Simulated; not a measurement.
# Am2P2, PBE +U: a self-consistent calculation at fixed positions

Program: an electronic-structure code (development build), plane waves with its own PAW datasets. The cell is a known structure type with other elements put in, at an estimated volume. It was generated, and needn't be a real material.

## Input

Lengths are in Å, energies in eV and positions fractional. Keys for the starting density, mixing and convergence are left out.

```yaml
crystal:
  lattice:
    - [2.9535741, 2.9535741, 0.0]
    - [-2.9535741, 2.9535741, 0.0]
    - [0.0, 0.0, 5.90714819]
  atoms:
    - { symbol: Am, position: [0.0, 0.0, 0.0], spin: 6.0 }
    - { symbol: Am, position: [0.5, 0.5, 0.5], spin: 6.0 }
    - { symbol: P, position: [0.0, 0.0, 0.5] }
    - { symbol: P, position: [0.5, 0.5, 0.0] }
kpoints:
  mp_grid: { grid: [4, 4, 3], shift: [0.0, 0.0, 0.5] }
magnetization:
  spin_polarized: true
scf:
  occupations: { method: fermi_dirac }
hamiltonian:
  pseudopotentials: { kind: paw }
  xc: pbe
  hubbard:
    projectors: all-electron-ortho-atomic
    sites: [{ species: Am, l: f, u_eff: 4.91 }]
basis:
  ecutwfc: 420
```

## Result

- Free energy: -32744.1684 eV per cell, -8186.0421 eV per atom (its zero depends on the PAW datasets)
- Energy extrapolated to zero smearing: -32744.1586 eV per cell
- Valence electrons: 44
- k-points at the start of the run: 26 (the crystal's symmetry wasn't imposed)
- Spin: collinear
- Total spin moment of the cell: about 12.0 μB

Electrons near each atom are the smooth valence density's integral over a sphere (radii in Å: Am 1.40, P 1.39). The spheres may overlap, only waves up to 11 Å⁻¹ are summed, and the values aren't ionic charges. The spin moments are the program's own, from other spheres that don't overlap.

| Atom | Electrons | Spin moment, μB |
|---|---|---|
| Am 1 | 14.20 | 5.84 |
| Am 2 | 14.20 | 5.84 |
| P 3 | 4.57 | -0.17 |
| P 4 | 4.57 | -0.17 |

Long-wave Fourier components of the smooth valence density, as the integral over the cell of the density times exp(-iG·r), in electrons:

| h k l | d, Å | Re | Im |
|---|---|---|---|
| 0 1 1 | 3.410 | 14.7 | 0.00 |
| 0 1 -1 | 3.410 | 14.7 | 0.00 |
| 1 0 1 | 3.410 | 14.7 | 0.00 |
| 1 0 -1 | 3.410 | 14.7 | 0.00 |
| 1 1 0 | 2.954 | 20.3 | 0.00 |
| 1 -1 0 | 2.954 | 20.3 | 0.00 |
| 0 0 2 | 2.954 | 20.3 | 0.00 |
| 0 2 0 | 2.088 | 10.9 | 0.00 |
| 2 0 0 | 2.088 | 10.9 | 0.00 |
| 1 1 2 | 2.088 | 10.9 | 0.00 |
| 1 1 -2 | 2.088 | 10.9 | 0.00 |
| 1 -1 2 | 2.088 | 10.9 | 0.00 |
| 1 -1 -2 | 2.088 | 10.9 | 0.00 |
| 2 0 1 | 1.969 | -0.07 | 0.00 |

This state isn't known to be the ground state. An open f shell has many self-consistent states, and a run often ends in a higher one.
